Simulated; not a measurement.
# Rh3Bi3Gd3, a composed functional: a self-consistent calculation at fixed positions

Program: an electronic-structure code (development build), plane waves with its own PAW datasets. The cell is a known structure type with other elements put in, at an estimated volume. It was generated, and needn't be a real material.

## Input

Lengths are in Å, energies in eV and positions fractional. Keys for the starting density, mixing and convergence are left out.

```yaml
crystal:
  lattice:
    - [7.815745, 0.0, 0.0]
    - [-3.907873, 6.768636, 0.0]
    - [0.0, 0.0, 4.102797]
  atoms:
    - { symbol: Rh, position: [0.3333, 0.6667, 0.0] }
    - { symbol: Rh, position: [0.6667, 0.3333, 0.0] }
    - { symbol: Rh, position: [0.0, 0.0, 0.5] }
    - { symbol: Bi, position: [0.245, 0.0, 0.0] }
    - { symbol: Bi, position: [0.755, 0.755, 0.0] }
    - { symbol: Bi, position: [0.0, 0.245, 0.0] }
    - { symbol: Gd, position: [0.585, 0.0, 0.5] }
    - { symbol: Gd, position: [0.415, 0.415, 0.5] }
    - { symbol: Gd, position: [0.0, 0.585, 0.5] }
kpoints:
  mp_grid: { grid: [3, 3, 5], shift: [0.0, 0.0, 0.5] }
magnetization:
  spin_polarized: false
scf:
  occupations: { method: fermi_dirac }
  lower_state_search: standard
hamiltonian:
  pseudopotentials: { kind: paw }
  xc: { exchange: r2scan, correlation: pbesol }
basis:
  ecutwfc: 500
```

## Result

- Free energy: -84602.5093 eV per cell, -9400.2788 eV per atom (its zero depends on the PAW datasets)
- Energy extrapolated to zero smearing: -84602.2700 eV per cell
- Valence electrons: 150
- k-points at the start of the run: 23 (the crystal's symmetry wasn't imposed)
- Spin: not polarised

Electrons near each atom are the smooth valence density's integral over a sphere (radii in Å: Rh 1.40, Bi 1.40, Gd 1.40). The spheres may overlap, only waves up to 11 Å⁻¹ are summed, and the values aren't ionic charges.

| Atom | Electrons |
|---|---|
| Rh 1 | 16.20 |
| Rh 2 | 16.20 |
| Rh 3 | 16.36 |
| Bi 4 | 12.98 |
| Bi 5 | 12.98 |
| Bi 6 | 12.98 |
| Gd 7 | 15.82 |
| Gd 8 | 15.82 |
| Gd 9 | 15.82 |

Long-wave Fourier components of the smooth valence density, as its integral over the cell times exp(-iG·r), in electrons:

| h k l | d, Å | Re | Im |
|---|---|---|---|
| 0 1 0 | 6.769 | 2.36 | 0.00 |
| 1 -1 0 | 6.769 | 2.34 | 0.00 |
| 1 0 0 | 6.769 | 2.36 | 0.00 |
| 0 0 1 | 4.103 | 5.33 | 0.00 |
| 1 -2 0 | 3.908 | 13.6 | 4.69 |
| 1 1 0 | 3.908 | 13.6 | 4.69 |
| 2 -1 0 | 3.908 | 13.6 | -4.69 |
| 0 1 1 | 3.509 | -5.98 | 0.00 |
| 0 1 -1 | 3.509 | -5.98 | 0.00 |
| 1 -1 1 | 3.509 | -5.99 | 0.00 |
| 1 -1 -1 | 3.509 | -5.99 | 0.00 |
| 1 0 1 | 3.509 | -5.98 | 0.00 |
| 1 0 -1 | 3.509 | -5.98 | 0.00 |
| 0 2 0 | 3.384 | 13.7 | 0.00 |

This state isn't known to be the ground state.
